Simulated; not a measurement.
# La2V2O6, PBE +U: a self-consistent calculation at fixed positions

Program: an electronic-structure code (development build), plane waves with its own PAW datasets. The cell is a known structure type with other elements put in, at an estimated volume. It was generated, and needn't be a real material.

## Input

Lengths are in Å, energies in eV and positions fractional. Keys for the starting density, mixing and convergence are left out.

```yaml
crystal:
  lattice:
    - [4.08418853, 4.08418853, 0.0]
    - [0.0, 4.08418853, 4.08418853]
    - [4.08418853, 0.0, 4.08418853]
  symmetry: { detect: false, time_reversal: true }
  atoms:
    - { symbol: La, position: [0.0, 0.0, 0.0] }
    - { symbol: La, position: [0.5, 0.5, 0.5] }
    - { symbol: V, position: [0.25, 0.25, 0.25], spin: 2.0 }
    - { symbol: V, position: [0.75, 0.75, 0.75], spin: -2.0 }
    - { symbol: O, position: [0.0, 0.5, 0.5] }
    - { symbol: O, position: [0.5, 0.0, 0.0] }
    - { symbol: O, position: [0.0, 0.5, 0.0] }
    - { symbol: O, position: [0.5, 0.0, 0.5] }
    - { symbol: O, position: [0.0, 0.0, 0.5] }
    - { symbol: O, position: [0.5, 0.5, 0.0] }
kpoints:
  mp_grid: { grid: [4, 4, 4], shift: [0.0, 0.0, 0.0] }
magnetization:
  spin_polarized: true
scf:
  occupations: { method: fermi_dirac }
  lower_state_search: standard
hamiltonian:
  pseudopotentials: { kind: paw }
  xc: pbe
  hubbard:
    projectors: all-electron-ortho-atomic
    sites: [{ species: V, l: d, u: 2.65, j: 0.69 }]
    double_counting: amf
basis:
  ecutwfc: 420
```

## Result

- Free energy: -21743.7606 eV per cell, -2174.3761 eV per atom (its zero depends on the PAW datasets)
- Energy extrapolated to zero smearing: -21743.7582 eV per cell
- Valence electrons: 84
- k-points at the start of the run: 36
- Spin: collinear
- Total spin moment of the cell: about 0.0 μB

Electrons near each atom are the smooth valence density's integral over a sphere (radii in Å: La 1.40, V 1.40, O 0.95). The spheres may overlap, only waves up to 11 Å⁻¹ are summed, and the values aren't ionic charges. The spin moments are the program's own, from other spheres that don't overlap.

| Atom | Electrons | Spin moment, μB |
|---|---|---|
| La 1 | 7.99 | 0.00 |
| La 2 | 7.99 | 0.00 |
| V 3 | 12.64 | 1.31 |
| V 4 | 12.64 | -1.31 |
| O 5 | 5.65 | 0.00 |
| O 6 | 5.65 | 0.00 |
| O 7 | 5.65 | 0.00 |
| O 8 | 5.65 | 0.00 |
| O 9 | 5.65 | 0.00 |
| O 10 | 5.65 | 0.00 |

Long-wave Fourier components of the smooth valence density, as the integral over the cell of the density times exp(-iG·r), in electrons:

| h k l | d, Å | Re | Im |
|---|---|---|---|
| 0 1 1 | 4.084 | -18.2 | 0.00 |
| 1 0 1 | 4.084 | -18.2 | 0.00 |
| 1 1 0 | 4.084 | -18.2 | 0.00 |
| 0 1 -1 | 2.888 | 14.7 | 0.00 |
| 1 0 -1 | 2.888 | 14.6 | 0.00 |
| 1 1 2 | 2.888 | 14.7 | 0.00 |
| 1 2 1 | 2.888 | 14.8 | 0.00 |
| 1 -1 0 | 2.888 | 14.7 | 0.00 |
| 2 1 1 | 2.888 | 14.7 | 0.00 |
| 0 1 2 | 2.463 | 0.00 | -0.04 |
| 0 2 1 | 2.463 | 0.00 | 0.05 |
| 1 1 -1 | 2.463 | 0.00 | -0.04 |
| 1 2 0 | 2.463 | 0.00 | 0.05 |
| 1 2 2 | 2.463 | 0.00 | 0.05 |

This state isn't known to be the ground state.
